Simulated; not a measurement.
# W4Te4, a composed functional: a self-consistent calculation at fixed positions

Program: an electronic-structure code (development build), plane waves with its own PAW datasets. The cell is a known structure type with other elements put in, at an estimated volume. It was generated, and needn't be a real material.

## Input

Lengths are in Å, energies in eV and positions fractional. Keys for the starting density, mixing and convergence are left out.

```yaml
crystal:
  lattice:
    - [6.976589, 0.0, 0.0]
    - [0.0, 3.772238, 0.0]
    - [0.0, 0.0, 6.717477]
  atoms:
    - { symbol: W, position: [0.01, 0.25, 0.81] }
    - { symbol: W, position: [0.49, 0.75, 0.31] }
    - { symbol: W, position: [0.51, 0.25, 0.69] }
    - { symbol: W, position: [0.99, 0.75, 0.19] }
    - { symbol: Te, position: [0.22, 0.25, 0.42] }
    - { symbol: Te, position: [0.28, 0.75, 0.92] }
    - { symbol: Te, position: [0.72, 0.25, 0.08] }
    - { symbol: Te, position: [0.78, 0.75, 0.58] }
kpoints:
  mp_grid: { grid: [3, 5, 3], shift: [0.0, 0.0, 0.5] }
magnetization:
  spin_polarized: false
scf:
  occupations: { method: fermi_dirac, width: 0.0167 }
  lower_state_search: "off"
hamiltonian:
  pseudopotentials: { kind: paw }
  xc: { exchange: { pbe: 0.81, b88: 0.19 }, correlation: pbe }
basis:
  ecutwfc: 420
```

## Result

- Free energy: -69496.7237 eV per cell, -8687.0905 eV per atom (its zero depends on the PAW datasets)
- Energy extrapolated to zero smearing: -69496.7170 eV per cell
- Valence electrons: 120
- k-points at the start of the run: 12
- Spin: not polarised

Electrons near each atom are the smooth valence density's integral over a sphere (radii in Å: W 1.40, Te 1.40). The spheres may overlap, only waves up to 11 Å⁻¹ are summed, and the values aren't ionic charges.

| Atom | Electrons |
|---|---|
| W 1 | 12.31 |
| W 2 | 12.31 |
| W 3 | 12.31 |
| W 4 | 12.31 |
| Te 5 | 14.28 |
| Te 6 | 14.28 |
| Te 7 | 14.28 |
| Te 8 | 14.28 |

Long-wave Fourier components of the smooth valence density, as its integral over the cell times exp(-iG·r), in electrons:

| h k l | d, Å | Re | Im |
|---|---|---|---|
| 1 0 1 | 4.839 | 7.51 | 0.00 |
| 1 0 -1 | 4.839 | 7.51 | 0.00 |
| 2 0 0 | 3.488 | -5.16 | 0.00 |
| 0 0 2 | 3.359 | -1.81 | 0.00 |
| 0 1 1 | 3.289 | 10.5 | 0.00 |
| 0 1 -1 | 3.289 | -10.5 | 0.00 |
| 2 0 1 | 3.096 | -3.20 | 0.00 |
| 2 0 -1 | 3.096 | 3.20 | 0.00 |
| 1 0 2 | 3.026 | 32.5 | 0.00 |
| 1 0 -2 | 3.026 | -32.5 | 0.00 |
| 1 1 1 | 2.975 | 31.3 | 0.00 |
| 1 1 -1 | 2.975 | 31.3 | 0.00 |
| 1 -1 1 | 2.975 | -31.3 | 0.00 |
| 1 -1 -1 | 2.975 | -31.3 | 0.00 |

This state isn't known to be the ground state.
